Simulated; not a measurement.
# SrTe, LDA: a self-consistent calculation at fixed positions

Program: an electronic-structure code (development build), plane waves with its own PAW datasets. The cell is a known structure type with other elements put in, at an estimated volume. It was generated, and needn't be a real material.

## Input

Lengths are in Å, energies in eV and positions fractional. Keys for the starting density, mixing and convergence are left out.

```yaml
crystal:
  lattice:
    - [0.0, 3.276302, 3.276302]
    - [3.276302, 0.0, 3.276302]
    - [3.276302, 3.276302, 0.0]
  atoms:
    - { symbol: Sr, position: [0.0, 0.0, 0.0] }
    - { symbol: Te, position: [0.5, 0.5, 0.5] }
kpoints:
  mp_grid: { grid: [5, 5, 5], shift: [0.0, 0.0, 0.0] }
magnetization:
  spin_polarized: false
scf:
  occupations: { method: cold, width: 0.0102 }
  lower_state_search: "off"
hamiltonian:
  pseudopotentials: { kind: paw }
  xc: lda
basis:
  ecutwfc: 420
```

## Result

- Free energy: -10275.0795 eV per cell, -5137.5397 eV per atom (its zero depends on the PAW datasets)
- Energy extrapolated to zero smearing: -10275.0795 eV per cell
- Valence electrons: 26
- k-points at the start of the run: 10
- Spin: not polarised

Electrons near each atom are the smooth valence density's integral over a sphere (radii in Å: Sr 1.40, Te 1.40). The spheres may overlap, only waves up to 11 Å⁻¹ are summed, and the values aren't ionic charges.

| Atom | Electrons |
|---|---|
| Sr 1 | 8.04 |
| Te 2 | 14.26 |

Long-wave Fourier components of the smooth valence density, as its integral over the cell times exp(-iG·r), in electrons:

| h k l | d, Å | Re | Im |
|---|---|---|---|
| 0 0 1 | 3.783 | -5.47 | 0.00 |
| 0 1 0 | 3.783 | -5.47 | 0.00 |
| 1 0 0 | 3.783 | -5.47 | 0.00 |
| 1 1 1 | 3.783 | -5.47 | 0.00 |
| 0 1 1 | 3.276 | 15.3 | 0.00 |
| 1 0 1 | 3.276 | 15.3 | 0.00 |
| 1 1 0 | 3.276 | 15.3 | 0.00 |
| 0 1 -1 | 2.317 | 10.3 | 0.00 |
| 1 0 -1 | 2.317 | 10.3 | 0.00 |
| 1 1 2 | 2.317 | 10.3 | 0.00 |
| 1 2 1 | 2.317 | 10.3 | 0.00 |
| 1 -1 0 | 2.317 | 10.3 | 0.00 |
| 2 1 1 | 2.317 | 10.3 | 0.00 |
| 0 1 2 | 1.976 | -3.55 | 0.00 |

This state isn't known to be the ground state.
